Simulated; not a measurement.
# TeS3Cu3Cl, PBE: a self-consistent calculation at fixed positions

Program: an electronic-structure code (development build), plane waves with its own PAW datasets. The cell is a crystal's, with a point defect. It was generated, and needn't be a real material.

## Input

Lengths are in Å, energies in eV and positions fractional. Keys for the starting density, mixing and convergence are left out.

```yaml
crystal:
  lattice:
    - [3.751847, 2.143935, 3.472679]
    - [-3.858624, 2.245822, 3.523577]
    - [0.034848, -4.392883, 3.500044]
  atoms:
    - { symbol: Te, position: [0.201658, 0.258722, 0.266372] }
    - { symbol: S, position: [0.56499, 0.53735, 0.599715] }
    - { symbol: Cu, position: [0.734655, 0.241629, 0.732819] }
    - { symbol: Cu, position: [0.771128, 0.767306, 0.173072] }
    - { symbol: Cu, position: [0.185339, 0.785709, 0.755663] }
    - { symbol: S, position: [0.937956, 0.460003, 0.997463] }
    - { symbol: S, position: [0.940211, 0.976334, 0.446728] }
    - { symbol: Cl, position: [0.466482, 0.907787, 0.940731] }
kpoints:
  mp_grid: { grid: [3, 3, 3], shift: [0.5, 0.5, 0.0] }
magnetization:
  spin_polarized: false
scf:
  occupations: { method: fermi_dirac }
  lower_state_search: "off"
hamiltonian:
  pseudopotentials: { kind: paw }
  xc: pbe
basis:
  ecutwfc: 420
```

## Result

- Free energy: -30640.5352 eV per cell, -3830.0669 eV per atom (its zero depends on the PAW datasets)
- Energy extrapolated to zero smearing: -30640.4682 eV per cell
- Valence electrons: 98
- k-points at the start of the run: 14
- Spin: not polarised

Electrons near each atom are the smooth valence density's integral over a sphere (radii in Å: Te 1.40, S 1.32, Cu 1.40, Cl 1.28). The spheres may overlap, only waves up to 11 Å⁻¹ are summed, and the values aren't ionic charges.

| Atom | Electrons |
|---|---|
| Te 1 | 14.08 |
| S 2 | 5.40 |
| Cu 3 | 18.75 |
| Cu 4 | 18.62 |
| Cu 5 | 18.48 |
| S 6 | 5.44 |
| S 7 | 5.40 |
| Cl 8 | 6.31 |

Long-wave Fourier components of the smooth valence density, as its integral over the cell times exp(-iG·r), in electrons:

| h k l | d, Å | Re | Im |
|---|---|---|---|
| 0 1 0 | 5.656 | 6.05 | 7.38 |
| 0 0 1 | 5.581 | 7.10 | 9.47 |
| 1 0 0 | 5.504 | 10.2 | 10.1 |
| 0 1 1 | 4.111 | 2.34 | 12.7 |
| 1 1 0 | 4.103 | 5.04 | 0.26 |
| 1 0 1 | 4.101 | 1.82 | -1.18 |
| 0 1 -1 | 3.848 | -1.52 | 9.54 |
| 1 -1 0 | 3.804 | -3.22 | -5.35 |
| 1 0 -1 | 3.760 | -2.54 | 9.18 |
| 1 1 1 | 3.498 | -18.8 | 50.4 |
| 1 -1 1 | 3.166 | 8.71 | -49.7 |
| 1 1 -1 | 3.141 | -13.9 | -53.1 |
| 1 -1 -1 | 3.121 | -15.9 | 49.0 |
| 0 2 0 | 2.828 | -41.8 | 12.4 |

This state isn't known to be the ground state.
